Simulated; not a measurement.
# SmPb3, PBE +U: a self-consistent calculation at fixed positions

Program: an electronic-structure code (development build), plane waves with its own PAW datasets. The cell is a known structure type with other elements put in, then strained and with its atoms displaced. It was generated, and needn't be a real material.

## Input

Lengths are in Å, energies in eV and positions fractional. Keys for the starting density, mixing and convergence are left out.

```yaml
crystal:
  lattice:
    - [4.886702, -0.059246, -0.046862]
    - [-0.059246, 5.133487, -0.148385]
    - [-0.046862, -0.148385, 4.816762]
  atoms:
    - { symbol: Sm, position: [0.009054, 0.998469, 0.947899], spin: 5.0 }
    - { symbol: Pb, position: [0.045886, 0.510512, 0.504546] }
    - { symbol: Pb, position: [0.488494, 0.991887, 0.508231] }
    - { symbol: Pb, position: [0.506987, 0.477986, 0.967686] }
kpoints:
  mp_grid: { grid: [4, 4, 4], shift: [0.5, 0.5, 0.0] }
magnetization:
  spin_polarized: true
scf:
  occupations: { method: gaussian, width: 0.0893 }
hamiltonian:
  pseudopotentials: { kind: paw }
  xc: pbe
  hubbard:
    projectors: all-electron-ortho-atomic
    sites: [{ species: Sm, l: f, u_eff: 2.1 }]
basis:
  ecutwfc: 420
```

## Result

- Free energy: -43964.6986 eV per cell, -10991.1747 eV per atom (its zero depends on the PAW datasets)
- Energy extrapolated to zero smearing: -43964.6956 eV per cell
- Valence electrons: 58
- k-points at the start of the run: 32
- Spin: collinear
- Total spin moment of the cell: about 6.0 μB

Electrons near each atom are the smooth valence density's integral over a sphere (radii in Å: Sm 1.40, Pb 1.40). The spheres may overlap, only waves up to 11 Å⁻¹ are summed, and the values aren't ionic charges. The spin moments are the program's own, from other spheres that don't overlap.

| Atom | Electrons | Spin moment, μB |
|---|---|---|
| Sm 1 | 13.80 | 5.79 |
| Pb 2 | 12.05 | 0.00 |
| Pb 3 | 12.06 | 0.01 |
| Pb 4 | 12.04 | 0.00 |

Eigenvalues of the Hubbard occupation matrices (spin up; spin down):

- Sm 1 4f: 0.00 0.93 0.95 0.97 0.97 0.98 0.99; 0.00 0.00 0.00 0.00 0.00 0.00 0.00

Long-wave Fourier components of the smooth valence density, as its integral over the cell times exp(-iG·r), in electrons:

| h k l | d, Å | Re | Im |
|---|---|---|---|
| 0 1 0 | 5.125 | 1.66 | -0.11 |
| 1 0 0 | 4.885 | 1.08 | -4.06 |
| 0 0 1 | 4.810 | 0.65 | 6.93 |
| 0 1 -1 | 3.617 | 0.89 | -3.90 |
| 1 -1 0 | 3.580 | 1.37 | -0.52 |
| 1 1 0 | 3.494 | 1.84 | 2.26 |
| 1 0 -1 | 3.463 | 1.05 | 1.61 |
| 0 1 1 | 3.407 | 1.16 | -0.36 |
| 1 0 1 | 3.393 | 1.46 | 4.07 |
| 1 -1 1 | 2.910 | 29.7 | 0.35 |
| 1 1 -1 | 2.904 | 29.0 | -4.97 |
| 1 -1 -1 | 2.836 | 28.0 | -6.65 |
| 1 1 1 | 2.755 | 27.3 | 2.17 |
| 0 2 0 | 2.563 | 25.8 | 1.65 |

This state isn't known to be the ground state. An open f shell has many self-consistent states, and a run often ends in a higher one.
